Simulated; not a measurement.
# Cu6S6, r2SCAN: a self-consistent calculation at fixed positions

Program: an electronic-structure code (development build), plane waves with its own PAW datasets. The cell is disordered. It was generated, and needn't be a real material.

## Input

Lengths are in Å, energies in eV and positions fractional. Keys for the starting density, mixing and convergence are left out.

```yaml
crystal:
  lattice:
    - [5.17656, 1.293567, 1.12869]
    - [0.070288, 6.076069, 0.884107]
    - [0.765919, -0.599953, 7.010547]
  atoms:
    - { symbol: Cu, position: [0.137495, 0.417721, 0.489058] }
    - { symbol: Cu, position: [0.535925, 0.534992, 0.896988] }
    - { symbol: Cu, position: [0.092993, 0.766224, 0.763136] }
    - { symbol: Cu, position: [0.019803, 0.679123, 0.167513] }
    - { symbol: Cu, position: [0.739694, 0.207806, 0.15187] }
    - { symbol: Cu, position: [0.030394, 0.009705, 0.420224] }
    - { symbol: S, position: [0.550244, 0.86608, 0.107559] }
    - { symbol: S, position: [0.648139, 0.095542, 0.826727] }
    - { symbol: S, position: [0.45586, 0.687725, 0.41616] }
    - { symbol: S, position: [0.239796, 0.240408, 0.10343] }
    - { symbol: S, position: [0.610999, 0.34126, 0.554665] }
    - { symbol: S, position: [0.408073, 0.027177, 0.599197] }
kpoints:
  mp_grid: { grid: [4, 3, 3], shift: [0.5, 0.0, 0.0] }
magnetization:
  spin_polarized: false
scf:
  occupations: { method: cold, width: 0.2661 }
  lower_state_search: "off"
hamiltonian:
  pseudopotentials: { kind: paw }
  xc: r2scan
basis:
  ecutwfc: 500
```

## Result

- Free energy: -45213.7534 eV per cell, -3767.8128 eV per atom (its zero depends on the PAW datasets)
- Energy extrapolated to zero smearing: -45213.7577 eV per cell
- Valence electrons: 150
- k-points at the start of the run: 18
- Spin: not polarised

Electrons near each atom are the smooth valence density's integral over a sphere (radii in Å: Cu 1.40, S 1.32). The spheres may overlap, only waves up to 11 Å⁻¹ are summed, and the values aren't ionic charges.

| Atom | Electrons |
|---|---|
| Cu 1 | 18.10 |
| Cu 2 | 18.12 |
| Cu 3 | 18.14 |
| Cu 4 | 18.09 |
| Cu 5 | 18.10 |
| Cu 6 | 18.18 |
| S 7 | 5.28 |
| S 8 | 5.33 |
| S 9 | 5.30 |
| S 10 | 5.17 |
| S 11 | 5.33 |
| S 12 | 5.20 |

Long-wave Fourier components of the smooth valence density, as the integral over the cell of the density times exp(-iG·r), in electrons:

| h k l | d, Å | Re | Im |
|---|---|---|---|
| 0 0 1 | 6.777 | -1.44 | -10.9 |
| 0 1 0 | 5.902 | -8.26 | 6.08 |
| 1 0 0 | 5.029 | 23.5 | -7.27 |
| 1 0 1 | 4.728 | -12.7 | 6.77 |
| 0 1 -1 | 4.497 | 4.92 | 18.9 |
| 1 1 0 | 4.470 | 31.4 | 26.3 |
| 0 1 1 | 4.405 | -24.9 | 1.20 |
| 1 1 1 | 4.215 | 14.1 | 13.7 |
| 1 0 -1 | 3.583 | -34.8 | 41.8 |
| 1 -1 0 | 3.401 | -6.03 | -8.55 |
| 0 0 2 | 3.389 | 4.25 | -0.97 |
| 1 1 -1 | 3.383 | 9.80 | -0.07 |
| 1 -1 1 | 3.322 | -0.06 | -5.16 |
| 1 0 2 | 3.271 | 1.74 | -17.0 |

This state isn't known to be the ground state.
